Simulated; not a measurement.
# Bi2O6Al2, PBE: a self-consistent calculation at fixed positions

Program: an electronic-structure code (development build), plane waves with its own PAW datasets. The cell matches entry 4002369 of the Crystallography Open Database, at 0.985 times its volume per atom.

## Input

Lengths are in Å, energies in eV and positions fractional. Keys for the starting density, mixing and convergence are left out.

```yaml
crystal:
  lattice:
    - [2.6746, 4.632539, 0.0]
    - [-2.6746, 4.632539, 0.0]
    - [0.0, -3.088359, 4.442641]
  atoms:
    - { symbol: Bi, position: [0.0, 0.0, 0.0] }
    - { symbol: Bi, position: [0.5, 0.5, 0.5] }
    - { symbol: O, position: [0.4907, 0.4354, 0.8743] }
    - { symbol: O, position: [0.9482, 0.4907, 0.8743] }
    - { symbol: O, position: [0.4354, 0.9482, 0.8743] }
    - { symbol: O, position: [0.4482, 0.9354, 0.3743] }
    - { symbol: O, position: [0.9354, 0.9907, 0.3743] }
    - { symbol: O, position: [0.9907, 0.4482, 0.3743] }
    - { symbol: Al, position: [0.2222, 0.2222, 0.6666] }
    - { symbol: Al, position: [0.7222, 0.7222, 0.1666] }
kpoints:
  mp_grid: { grid: [4, 4, 4], shift: [0.0, 0.0, 0.5] }
magnetization:
  spin_polarized: false
scf:
  occupations: { method: fermi_dirac }
  lower_state_search: "off"
hamiltonian:
  pseudopotentials: { kind: paw }
  xc: pbe
basis:
  ecutwfc: 420
```

## Result

- Free energy: -29278.1689 eV per cell, -2927.8169 eV per atom (its zero depends on the PAW datasets)
- Energy extrapolated to zero smearing: -29278.1689 eV per cell
- Valence electrons: 72
- k-points at the start of the run: 10
- Spin: not polarised

Electrons near each atom are the smooth valence density's integral over a sphere (radii in Å: Bi 1.40, O 0.95, Al 1.40). The spheres may overlap, only waves up to 11 Å⁻¹ are summed, and the values aren't ionic charges.

| Atom | Electrons |
|---|---|
| Bi 1 | 12.72 |
| Bi 2 | 12.72 |
| O 3 | 5.79 |
| O 4 | 5.79 |
| O 5 | 5.79 |
| O 6 | 5.79 |
| O 7 | 5.79 |
| O 8 | 5.79 |
| Al 9 | 3.88 |
| Al 10 | 3.88 |

Long-wave Fourier components of the smooth valence density, as its integral over the cell times exp(-iG·r), in electrons:

| h k l | d, Å | Re | Im |
|---|---|---|---|
| 0 1 -1 | 3.804 | 9.54 | 6.64 |
| 1 0 -1 | 3.804 | 9.54 | 6.64 |
| 1 1 0 | 3.804 | 9.54 | -6.64 |
| 0 1 1 | 2.705 | 9.46 | -6.12 |
| 1 0 1 | 2.705 | 9.46 | -6.12 |
| 1 1 -2 | 2.705 | 9.46 | 6.12 |
| 1 -1 0 | 2.675 | 5.75 | 0.00 |
| 1 2 -1 | 2.675 | 5.75 | 0.00 |
| 2 1 -1 | 2.675 | 5.75 | 0.00 |
| 1 -1 1 | 2.291 | 3.55 | -3.47 |
| 1 -1 -1 | 2.291 | -3.55 | -3.47 |
| 1 2 -2 | 2.291 | -3.55 | -3.47 |
| 2 1 -2 | 2.291 | 3.55 | 3.47 |
| 1 2 0 | 2.291 | 3.55 | -3.47 |

This state isn't known to be the ground state.
